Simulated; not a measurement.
# Pd2S2, PBE +U: a self-consistent calculation at fixed positions

Program: an electronic-structure code (development build), plane waves with its own PAW datasets. The cell is a known structure type with other elements put in, at an estimated volume. It was generated, and needn't be a real material.

## Input

Lengths are in Å, energies in eV and positions fractional. Keys for the starting density, mixing and convergence are left out.

```yaml
crystal:
  lattice:
    - [5.24049459, 2.62024729, 2.62024729]
    - [2.62024729, 5.24049459, 2.62024729]
    - [2.62024729, 2.62024729, 5.24049459]
  atoms:
    - { symbol: Pd, position: [0.0, 0.0, 0.0], spin: 2.0 }
    - { symbol: Pd, position: [0.5, 0.5, 0.5], spin: 2.0 }
    - { symbol: S, position: [0.25, 0.25, 0.25] }
    - { symbol: S, position: [0.75, 0.75, 0.75] }
kpoints:
  mp_grid: { grid: [6, 6, 6], shift: [0.5, 0.5, 0.5] }
magnetization:
  spin_polarized: true
scf:
  occupations: { method: fermi_dirac, width: 0.0502 }
hamiltonian:
  pseudopotentials: { kind: paw }
  xc: pbe
  hubbard:
    projectors: all-electron-ortho-atomic
    sites: [{ species: Pd, l: d, u_eff: 3.38 }]
basis:
  ecutwfc: 420
```

## Result

- Free energy: -15747.8240 eV per cell, -3936.9560 eV per atom (its zero depends on the PAW datasets)
- Energy extrapolated to zero smearing: -15747.8171 eV per cell
- Valence electrons: 48
- k-points at the start of the run: 28
- Spin: collinear, with every site's spin moment under 0.01 μB

Electrons near each atom are the smooth valence density's integral over a sphere (radii in Å: Pd 1.40, S 1.32). The spheres may overlap, only waves up to 11 Å⁻¹ are summed, and the values aren't ionic charges.

| Atom | Electrons |
|---|---|
| Pd 1 | 17.13 |
| Pd 2 | 17.13 |
| S 3 | 5.16 |
| S 4 | 5.16 |

Long-wave Fourier components of the smooth valence density, as its integral over the cell times exp(-iG·r), in electrons:

| h k l | d, Å | Re | Im |
|---|---|---|---|
| 0 1 1 | 3.026 | 18.3 | 0.00 |
| 1 0 1 | 3.026 | 18.3 | 0.00 |
| 1 1 0 | 3.026 | 18.3 | 0.00 |
| 2 2 2 | 3.026 | 18.3 | 0.00 |
| 1 1 2 | 2.620 | 24.5 | 0.00 |
| 1 2 1 | 2.620 | 24.5 | 0.00 |
| 2 1 1 | 2.620 | 24.5 | 0.00 |
| 0 1 -1 | 1.853 | 14.2 | 0.00 |
| 1 0 -1 | 1.853 | 14.2 | 0.00 |
| 1 -1 0 | 1.853 | 14.2 | 0.00 |
| 2 3 3 | 1.853 | 14.2 | 0.00 |
| 3 3 2 | 1.853 | 14.2 | 0.00 |
| 3 2 3 | 1.853 | 14.2 | 0.00 |
| 0 0 2 | 1.580 | 9.42 | 0.00 |

This state isn't known to be the ground state.
